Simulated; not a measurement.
# Be2Pt2, r2SCAN: a self-consistent calculation at fixed positions

Program: an electronic-structure code (development build), plane waves with its own PAW datasets. The cell is a known structure type with other elements put in, at an estimated volume. It was generated, and needn't be a real material.

## Input

Lengths are in Å, energies in eV and positions fractional. Keys for the starting density, mixing and convergence are left out.

```yaml
crystal:
  lattice:
    - [3.399424, 4.234995, 0.0]
    - [3.399424, -4.234995, 0.0]
    - [0.0, 0.0, -6.223006]
  atoms:
    - { symbol: Be, position: [0.41, 0.59, 0.75] }
    - { symbol: Be, position: [0.59, 0.41, 0.25] }
    - { symbol: Pt, position: [0.1418, 0.8582, 0.75] }
    - { symbol: Pt, position: [0.8582, 0.1418, 0.25] }
kpoints:
  mp_grid: { grid: [4, 4, 3], shift: [0.5, 0.5, 0.0] }
magnetization:
  spin_polarized: false
scf:
  occupations: { method: fermi_dirac }
  lower_state_search: "off"
hamiltonian:
  pseudopotentials: { kind: paw }
  xc: r2scan
basis:
  ecutwfc: 500
```

## Result

- Free energy: -25249.2392 eV per cell, -6312.3098 eV per atom (its zero depends on the PAW datasets)
- Energy extrapolated to zero smearing: -25249.1572 eV per cell
- Valence electrons: 40
- k-points at the start of the run: 12
- Spin: not polarised

Electrons near each atom are the smooth valence density's integral over a sphere (radii in Å: Be 1.31, Pt 1.40). The spheres may overlap, only waves up to 11 Å⁻¹ are summed, and the values aren't ionic charges.

| Atom | Electrons |
|---|---|
| Be 1 | 1.19 |
| Be 2 | 1.19 |
| Pt 3 | 16.65 |
| Pt 4 | 16.65 |

Long-wave Fourier components of the smooth valence density, as its integral over the cell times exp(-iG·r), in electrons:

| h k l | d, Å | Re | Im |
|---|---|---|---|
| 0 1 0 | 5.302 | 17.2 | 0.00 |
| 1 0 0 | 5.302 | 17.2 | 0.00 |
| 1 -1 0 | 4.235 | -5.92 | 0.00 |
| 0 1 1 | 4.036 | -22.0 | 0.00 |
| 0 1 -1 | 4.036 | 22.0 | 0.00 |
| 1 0 1 | 4.036 | 22.0 | 0.00 |
| 1 0 -1 | 4.036 | -22.0 | 0.00 |
| 1 -1 1 | 3.501 | 23.0 | 0.00 |
| 1 -1 -1 | 3.501 | -23.0 | 0.00 |
| 1 1 0 | 3.399 | 25.1 | 0.00 |
| 0 0 2 | 3.111 | -23.2 | 0.00 |
| 0 1 2 | 2.683 | -11.8 | 0.00 |
| 0 1 -2 | 2.683 | -11.8 | 0.00 |
| 1 0 2 | 2.683 | -11.8 | 0.00 |

This state isn't known to be the ground state.
